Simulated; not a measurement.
# Ta2Cu2P2O2, CAM-B3LYP: a self-consistent calculation at fixed positions

Program: an electronic-structure code (development build), plane waves with its own PAW datasets. The cell is a known structure type with other elements put in, at an estimated volume. It was generated, and needn't be a real material.

## Input

Lengths are in Å, energies in eV and positions fractional. Keys for the starting density, mixing and convergence are left out.

```yaml
crystal:
  lattice:
    - [3.595393, 0.0, 0.0]
    - [0.0, 3.595393, 0.0]
    - [0.0, 0.0, 7.80312]
  atoms:
    - { symbol: Ta, position: [0.25, 0.25, 0.66362] }
    - { symbol: Ta, position: [0.75, 0.75, 0.33638] }
    - { symbol: Cu, position: [0.75, 0.25, 0.0] }
    - { symbol: Cu, position: [0.25, 0.75, 0.0] }
    - { symbol: P, position: [0.25, 0.25, 0.1784] }
    - { symbol: P, position: [0.75, 0.75, 0.8216] }
    - { symbol: O, position: [0.75, 0.25, 0.5] }
    - { symbol: O, position: [0.25, 0.75, 0.5] }
kpoints:
  mp_grid: { grid: [3, 3, 1], shift: [0, 0, 0] }
magnetization:
  spin_polarized: false
scf:
  occupations: { method: fermi_dirac }
hamiltonian:
  pseudopotentials: { kind: paw }
  xc: cam_b3lyp
basis:
  ecutwfc: 420
```

## Result

The hybrid ran on the mesh above. Its free energy and density were then corrected to a 5×5×3 mesh, by adding the change that a BLYP run showed between the two meshes.

- Free energy: -35844.5094 eV per cell, -4480.5637 eV per atom (its zero depends on the PAW datasets)
- Valence electrons: 86
- k-points at the start of the run: 3
- Spin: not polarised

Electrons near each atom are the smooth valence density's integral over a sphere (radii in Å: Ta 1.40, Cu 1.40, P 1.39, O 0.95). The spheres may overlap, only waves up to 11 Å⁻¹ are summed, and the values aren't ionic charges.

| Atom | Electrons |
|---|---|
| Ta 1 | 10.97 |
| Ta 2 | 10.97 |
| Cu 3 | 19.30 |
| Cu 4 | 19.30 |
| P 5 | 5.05 |
| P 6 | 5.05 |
| O 7 | 5.79 |
| O 8 | 5.79 |

Long-wave Fourier components of the smooth valence density, as its integral over the cell times exp(-iG·r), in electrons:

| h k l | d, Å | Re | Im |
|---|---|---|---|
| 0 0 1 | 7.803 | 16.7 | 0.00 |
| 0 0 2 | 3.902 | 31.1 | 0.00 |
| 0 1 1 | 3.265 | 8.12 | 0.00 |
| 0 1 -1 | 3.265 | -8.12 | 0.00 |
| 1 0 1 | 3.265 | 8.12 | 0.00 |
| 1 0 -1 | 3.265 | -8.12 | 0.00 |
| 0 1 2 | 2.644 | -11.6 | 0.00 |
| 0 1 -2 | 2.644 | 11.6 | 0.00 |
| 1 0 2 | 2.644 | -11.6 | 0.00 |
| 1 0 -2 | 2.644 | 11.6 | 0.00 |
| 0 0 3 | 2.601 | 27.3 | 0.00 |
| 1 1 0 | 2.542 | 22.1 | 0.00 |
| 1 -1 0 | 2.542 | -22.1 | 0.00 |
| 1 1 1 | 2.417 | 22.6 | 0.00 |

This state isn't known to be the ground state.
